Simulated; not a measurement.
# Si2TbRu2, PBE: a self-consistent calculation at fixed positions

Program: an electronic-structure code (development build), plane waves with its own PAW datasets. The cell is a known structure type with other elements put in, at an estimated volume. It was generated, and needn't be a real material.

## Input

Lengths are in Å, energies in eV and positions fractional. Keys for the starting density, mixing and convergence are left out.

```yaml
crystal:
  lattice:
    - [0.0, 4.19329247, 0.0]
    - [4.19329247, 0.0, 0.0]
    - [2.09664573, 2.09664573, -4.88199735]
  atoms:
    - { symbol: Si, position: [0.368, 0.368, 0.264] }
    - { symbol: Si, position: [0.632, 0.632, 0.736] }
    - { symbol: Tb, position: [0.0, 0.0, 0.0] }
    - { symbol: Ru, position: [0.75, 0.25, 0.5] }
    - { symbol: Ru, position: [0.25, 0.75, 0.5] }
kpoints:
  mp_grid: { grid: [5, 5, 4], shift: [0.0, 0.0, 0.5] }
magnetization:
  spin_polarized: true
scf:
  occupations: { method: fermi_dirac }
hamiltonian:
  pseudopotentials: { kind: paw }
  xc: pbe
basis:
  ecutwfc: 420
```

## Result

- Free energy: -22977.1868 eV per cell, -4595.4374 eV per atom (its zero depends on the PAW datasets)
- Energy extrapolated to zero smearing: -22977.0653 eV per cell
- Valence electrons: 59
- k-points at the start of the run: 30
- Spin: collinear
- Total spin moment of the cell: about 5.9 μB

Electrons near each atom are the smooth valence density's integral over a sphere (radii in Å: Si 1.40, Tb 1.40, Ru 1.40). The spheres may overlap, only waves up to 11 Å⁻¹ are summed, and the values aren't ionic charges. The spin moments are the program's own, from other spheres that don't overlap.

| Atom | Electrons | Spin moment, μB |
|---|---|---|
| Si 1 | 3.89 | -0.01 |
| Si 2 | 3.89 | -0.01 |
| Tb 3 | 16.68 | 5.88 |
| Ru 4 | 15.42 | 0.02 |
| Ru 5 | 15.42 | 0.02 |

Long-wave Fourier components of the smooth valence density, as its integral over the cell times exp(-iG·r), in electrons:

| h k l | d, Å | Re | Im |
|---|---|---|---|
| 0 0 1 | 4.882 | -11.5 | 0.00 |
| 0 1 0 | 3.853 | 11.1 | 0.00 |
| 0 1 1 | 3.853 | 11.1 | 0.00 |
| 1 0 0 | 3.853 | 11.1 | 0.00 |
| 1 0 1 | 3.853 | 11.1 | 0.00 |
| 1 1 1 | 2.965 | -5.66 | 0.00 |
| 1 -1 0 | 2.965 | -5.66 | 0.00 |
| 0 1 2 | 2.571 | 11.1 | 0.00 |
| 0 1 -1 | 2.571 | 11.1 | 0.00 |
| 1 0 2 | 2.571 | 11.1 | 0.00 |
| 1 0 -1 | 2.571 | 11.1 | 0.00 |
| 1 1 0 | 2.534 | 26.0 | 0.00 |
| 1 -1 -1 | 2.534 | 26.0 | 0.00 |
| 1 1 2 | 2.534 | 26.0 | 0.00 |

This state isn't known to be the ground state. An open f shell has many self-consistent states, and a run often ends in a higher one.
